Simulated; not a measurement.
# S7OCuFeCr4, r2SCAN: a self-consistent calculation at fixed positions

Program: an electronic-structure code (development build), plane waves with its own PAW datasets. The cell is a crystal's, with a point defect. It was generated, and needn't be a real material.

## Input

Lengths are in Å, energies in eV and positions fractional. Keys for the starting density, mixing and convergence are left out.

```yaml
crystal:
  lattice:
    - [0.041967, 4.899974, 4.849055]
    - [4.889571, -0.003178, 4.894199]
    - [4.884787, 4.940334, 0.001606]
  atoms:
    - { symbol: S, position: [0.596756, 0.60473, 0.621446] }
    - { symbol: S, position: [0.160926, 0.622572, 0.610695] }
    - { symbol: S, position: [0.60512, 0.633422, 0.147601] }
    - { symbol: O, position: [0.610772, 0.154066, 0.613705] }
    - { symbol: S, position: [0.119944, 0.140097, 0.14918] }
    - { symbol: S, position: [0.621627, 0.106538, 0.143297] }
    - { symbol: S, position: [0.164151, 0.135199, 0.57855] }
    - { symbol: S, position: [0.12347, 0.618686, 0.126543] }
    - { symbol: Cu, position: [0.731088, 0.771385, 0.742513] }
    - { symbol: Fe, position: [0.996225, 0.009354, 0.016889] }
    - { symbol: Cr, position: [0.378553, 0.377167, 0.371881] }
    - { symbol: Cr, position: [0.859291, 0.373596, 0.390989] }
    - { symbol: Cr, position: [0.388931, 0.358252, 0.875932] }
    - { symbol: Cr, position: [0.372328, 0.889201, 0.387569] }
kpoints:
  mp_grid: { grid: [3, 3, 3], shift: [0.5, 0.0, 0.5] }
magnetization:
  spin_polarized: false
scf:
  occupations: { method: fermi_dirac }
  lower_state_search: "off"
hamiltonian:
  pseudopotentials: { kind: paw }
  xc: r2scan
basis:
  ecutwfc: 500
```

## Result

- Free energy: -31558.5749 eV per cell, -2254.1839 eV per atom (its zero depends on the PAW datasets)
- Energy extrapolated to zero smearing: -31558.2573 eV per cell
- Valence electrons: 139
- k-points at the start of the run: 14
- Spin: not polarised

Electrons near each atom are the smooth valence density's integral over a sphere (radii in Å: S 1.32, O 0.95, Cu 1.40, Fe 1.40, Cr 1.40). The spheres may overlap, only waves up to 11 Å⁻¹ are summed, and the values aren't ionic charges.

| Atom | Electrons |
|---|---|
| S 1 | 5.61 |
| S 2 | 5.43 |
| S 3 | 5.44 |
| O 4 | 5.51 |
| S 5 | 5.56 |
| S 6 | 5.60 |
| S 7 | 5.61 |
| S 8 | 5.42 |
| Cu 9 | 18.40 |
| Fe 10 | 15.94 |
| Cr 11 | 13.44 |
| Cr 12 | 13.39 |
| Cr 13 | 13.38 |
| Cr 14 | 13.90 |

Long-wave Fourier components of the smooth valence density, as its integral over the cell times exp(-iG·r), in electrons:

| h k l | d, Å | Re | Im |
|---|---|---|---|
| 0 1 0 | 5.662 | 0.18 | -4.19 |
| 1 1 1 | 5.658 | -4.80 | 0.74 |
| 0 0 1 | 5.654 | -8.65 | -2.53 |
| 1 0 0 | 5.593 | -10.2 | -0.14 |
| 1 0 1 | 4.921 | -1.17 | -4.76 |
| 1 1 0 | 4.870 | -1.86 | 1.16 |
| 0 1 1 | 4.866 | -2.66 | 0.35 |
| 0 1 -1 | 3.477 | 26.0 | 0.51 |
| 1 1 2 | 3.474 | 29.1 | -5.44 |
| 1 2 1 | 3.459 | 26.4 | -0.22 |
| 1 -1 0 | 3.447 | 25.5 | 1.31 |
| 2 1 1 | 3.446 | 29.4 | -2.14 |
| 1 0 -1 | 3.426 | 29.8 | 4.73 |
| 1 0 2 | 2.973 | 27.3 | -28.5 |

This state isn't known to be the ground state.
